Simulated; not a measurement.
# Cu2Yb2Ge2, PBE: a self-consistent calculation at fixed positions

Program: an electronic-structure code (development build), plane waves with its own PAW datasets. The cell is disordered. It was generated, and needn't be a real material.

## Input

Lengths are in Å, energies in eV and positions fractional. Keys for the starting density, mixing and convergence are left out.

```yaml
crystal:
  lattice:
    - [4.652718, 1.229021, 0.581906]
    - [-0.490943, 4.50666, -0.780095]
    - [0.405776, 0.255416, 5.456964]
  atoms:
    - { symbol: Cu, position: [0.284787, 0.387803, 0.476238] }
    - { symbol: Cu, position: [0.942083, 0.04469, 0.419978] }
    - { symbol: Yb, position: [0.5096, 0.818086, 0.223783] }
    - { symbol: Yb, position: [0.71433, 0.616704, 0.669463] }
    - { symbol: Ge, position: [0.78555, 0.176194, 0.939086] }
    - { symbol: Ge, position: [0.14112, 0.766981, 0.905205] }
kpoints:
  mp_grid: { grid: [4, 4, 4], shift: [0.5, 0.0, 0.0] }
magnetization:
  spin_polarized: false
scf:
  occupations: { method: fermi_dirac }
  lower_state_search: "off"
hamiltonian:
  pseudopotentials: { kind: paw }
  xc: pbe
basis:
  ecutwfc: 420
```

## Result

- Free energy: -49429.1021 eV per cell, -8238.1837 eV per atom (its zero depends on the PAW datasets)
- Energy extrapolated to zero smearing: -49428.9963 eV per cell
- Valence electrons: 114
- k-points at the start of the run: 32
- Spin: not polarised

Electrons near each atom are the smooth valence density's integral over a sphere (radii in Å: Cu 1.40, Yb 1.40, Ge 1.40). The spheres may overlap, only waves up to 11 Å⁻¹ are summed, and the values aren't ionic charges.

| Atom | Electrons |
|---|---|
| Cu 1 | 18.52 |
| Cu 2 | 18.55 |
| Yb 3 | 22.29 |
| Yb 4 | 22.35 |
| Ge 5 | 13.05 |
| Ge 6 | 13.09 |

Long-wave Fourier components of the smooth valence density, as the integral over the cell of the density times exp(-iG·r), in electrons:

| h k l | d, Å | Re | Im |
|---|---|---|---|
| 0 0 1 | 5.294 | -17.4 | -1.79 |
| 1 0 0 | 4.688 | -2.33 | 12.6 |
| 0 1 0 | 4.504 | 3.25 | 16.9 |
| 1 0 1 | 3.977 | -16.6 | 17.7 |
| 0 1 -1 | 3.741 | 12.3 | 33.4 |
| 1 1 0 | 3.537 | 10.1 | -8.12 |
| 0 1 1 | 3.186 | 10.6 | -10.8 |
| 1 0 -1 | 3.176 | 9.65 | -7.00 |
| 1 -1 0 | 3.020 | 16.5 | 22.7 |
| 1 1 1 | 2.999 | 8.91 | -0.13 |
| 1 -1 1 | 2.964 | -11.2 | -5.63 |
| 1 1 -1 | 2.886 | 14.6 | -5.35 |
| 0 0 2 | 2.647 | 7.79 | 12.4 |
| 1 0 2 | 2.562 | 35.8 | 8.90 |

This state isn't known to be the ground state.
